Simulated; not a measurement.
# Si4Ce2Mn2, PBE +U: a self-consistent calculation at fixed positions

Program: an electronic-structure code (development build), plane waves with its own PAW datasets. The cell is strained, with displaced atoms. It was generated, and needn't be a real material.

## Input

Lengths are in Å, energies in eV and positions fractional. Keys for the starting density, mixing and convergence are left out.

```yaml
crystal:
  lattice:
    - [4.158346, -0.041432, -0.04156]
    - [2.167467, -8.972013, -0.006011]
    - [0.040783, 0.006801, -4.133794]
  atoms:
    - { symbol: Si, position: [0.381689, 0.070131, 0.831274] }
    - { symbol: Si, position: [0.607734, 0.938659, 0.194451] }
    - { symbol: Ce, position: [0.131191, 0.817156, 0.753117] }
    - { symbol: Ce, position: [0.890431, 0.226585, 0.235555] }
    - { symbol: Si, position: [0.337132, 0.341546, 0.762623] }
    - { symbol: Si, position: [0.673917, 0.664563, 0.260233] }
    - { symbol: Mn, position: [0.743901, 0.497335, 0.749056] }
    - { symbol: Mn, position: [0.184678, 0.512951, 0.320635] }
kpoints:
  mp_grid: { grid: [5, 2, 4], shift: [0.5, 0.0, 0.0] }
magnetization:
  spin_polarized: true
scf:
  occupations: { method: fermi_dirac }
hamiltonian:
  pseudopotentials: { kind: paw }
  xc: pbe
  hubbard:
    projectors: all-electron-ortho-atomic
    sites:
      - { species: Ce, l: f, u_eff: 6.09 }
      - { species: Mn, l: d, u_eff: 1.13 }
basis:
  ecutwfc: 420
```

## Result

- Free energy: -23491.3508 eV per cell, -2936.4188 eV per atom (its zero depends on the PAW datasets)
- Energy extrapolated to zero smearing: -23491.2837 eV per cell
- Valence electrons: 70
- k-points at the start of the run: 22
- Spin: collinear
- Total spin moment of the cell: about 2.0 μB

Electrons near each atom are the smooth valence density's integral over a sphere (radii in Å: Si 1.40, Ce 1.40, Mn 1.40). The spheres may overlap, only waves up to 11 Å⁻¹ are summed, and the values aren't ionic charges. The spin moments are the program's own, from other spheres that don't overlap.

| Atom | Electrons | Spin moment, μB |
|---|---|---|
| Si 1 | 3.75 | 0.00 |
| Si 2 | 3.68 | 0.00 |
| Ce 3 | 9.39 | 0.96 |
| Ce 4 | 9.40 | 0.97 |
| Si 5 | 3.58 | 0.00 |
| Si 6 | 3.58 | 0.00 |
| Mn 7 | 14.43 | -3.31 |
| Mn 8 | 14.50 | 3.08 |

Long-wave Fourier components of the smooth valence density, as its integral over the cell times exp(-iG·r), in electrons:

| h k l | d, Å | Re | Im |
|---|---|---|---|
| 0 1 0 | 8.950 | -19.9 | 0.00 |
| 0 2 0 | 4.475 | 13.8 | 1.75 |
| 0 0 1 | 4.133 | -2.68 | 1.05 |
| 1 1 0 | 4.067 | 2.52 | -2.99 |
| 1 0 0 | 4.032 | 9.28 | 0.27 |
| 0 1 -1 | 3.757 | 13.2 | -1.54 |
| 0 1 1 | 3.747 | 0.17 | -0.95 |
| 1 2 0 | 3.443 | -0.56 | 1.05 |
| 1 -1 0 | 3.380 | -8.31 | -1.81 |
| 0 2 -1 | 3.042 | 3.01 | -1.79 |
| 0 2 1 | 3.031 | -11.6 | 3.09 |
| 0 3 0 | 2.983 | -23.5 | 4.53 |
| 1 1 1 | 2.926 | 14.4 | 0.39 |
| 1 0 1 | 2.916 | -11.8 | -0.56 |

This state isn't known to be the ground state. An open f shell has many self-consistent states, and a run often ends in a higher one.
